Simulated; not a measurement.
# Pb2Cs2Br4Al2, r2SCAN: a self-consistent calculation at fixed positions

Program: an electronic-structure code (development build), plane waves with its own PAW datasets. The cell is a known structure type with other elements put in, at an estimated volume. It was generated, and needn't be a real material.

## Input

Lengths are in Å, energies in eV and positions fractional. Keys for the starting density, mixing and convergence are left out.

```yaml
crystal:
  lattice:
    - [5.362795, 0.0, 0.0]
    - [0.0, 14.473393, 0.0]
    - [-0.194148, 0.0, 4.872107]
  atoms:
    - { symbol: Pb, position: [0.0, 0.0, 0.5] }
    - { symbol: Pb, position: [0.0, 0.5, 0.5] }
    - { symbol: Cs, position: [0.35556, 0.25, 0.48626] }
    - { symbol: Cs, position: [0.64444, 0.75, 0.51374] }
    - { symbol: Br, position: [0.99848, 0.14368, 0.00569] }
    - { symbol: Br, position: [0.00152, 0.64368, 0.99431] }
    - { symbol: Br, position: [0.00152, 0.85632, 0.99431] }
    - { symbol: Br, position: [0.99848, 0.35632, 0.00569] }
    - { symbol: Al, position: [0.5, 0.0, 0.5] }
    - { symbol: Al, position: [0.5, 0.5, 0.5] }
kpoints:
  mp_grid: { grid: [4, 2, 4], shift: [0.0, 0.0, 0.5] }
magnetization:
  spin_polarized: false
scf:
  occupations: { method: gaussian, width: 0.0191 }
  lower_state_search: "off"
hamiltonian:
  pseudopotentials: { kind: paw }
  xc: r2scan
basis:
  ecutwfc: 500
```

## Result

- Free energy: -47469.5660 eV per cell, -4746.9566 eV per atom (its zero depends on the PAW datasets)
- Energy extrapolated to zero smearing: -47469.5648 eV per cell
- Valence electrons: 80
- k-points at the start of the run: 16
- Spin: not polarised

Electrons near each atom are the smooth valence density's integral over a sphere (radii in Å: Pb 1.40, Cs 1.40, Br 1.40, Al 1.40). The spheres may overlap, only waves up to 11 Å⁻¹ are summed, and the values aren't ionic charges.

| Atom | Electrons |
|---|---|
| Pb 1 | 11.97 |
| Pb 2 | 11.97 |
| Cs 3 | 6.70 |
| Cs 4 | 6.70 |
| Br 5 | 6.08 |
| Br 6 | 6.08 |
| Br 7 | 6.08 |
| Br 8 | 6.08 |
| Al 9 | 1.80 |
| Al 10 | 1.80 |

Long-wave Fourier components of the smooth valence density, as its integral over the cell times exp(-iG·r), in electrons:

| h k l | d, Å | Re | Im |
|---|---|---|---|
| 0 2 0 | 7.237 | 8.91 | 0.00 |
| 1 0 0 | 5.359 | 32.9 | 0.00 |
| 1 1 0 | 5.025 | -9.02 | 0.00 |
| 1 -1 0 | 5.025 | 9.02 | 0.00 |
| 0 0 1 | 4.872 | -15.1 | 0.00 |
| 0 1 1 | 4.617 | -1.47 | 0.00 |
| 0 1 -1 | 4.617 | 1.47 | 0.00 |
| 1 2 0 | 4.306 | 19.3 | 0.00 |
| 1 -2 0 | 4.306 | 19.3 | 0.00 |
| 0 2 1 | 4.042 | -16.1 | 0.00 |
| 0 2 -1 | 4.042 | -16.1 | 0.00 |
| 1 0 -1 | 3.679 | 5.49 | 0.00 |
| 0 4 0 | 3.618 | 13.5 | 0.00 |
| 1 3 0 | 3.585 | 6.37 | 0.00 |

This state isn't known to be the ground state.
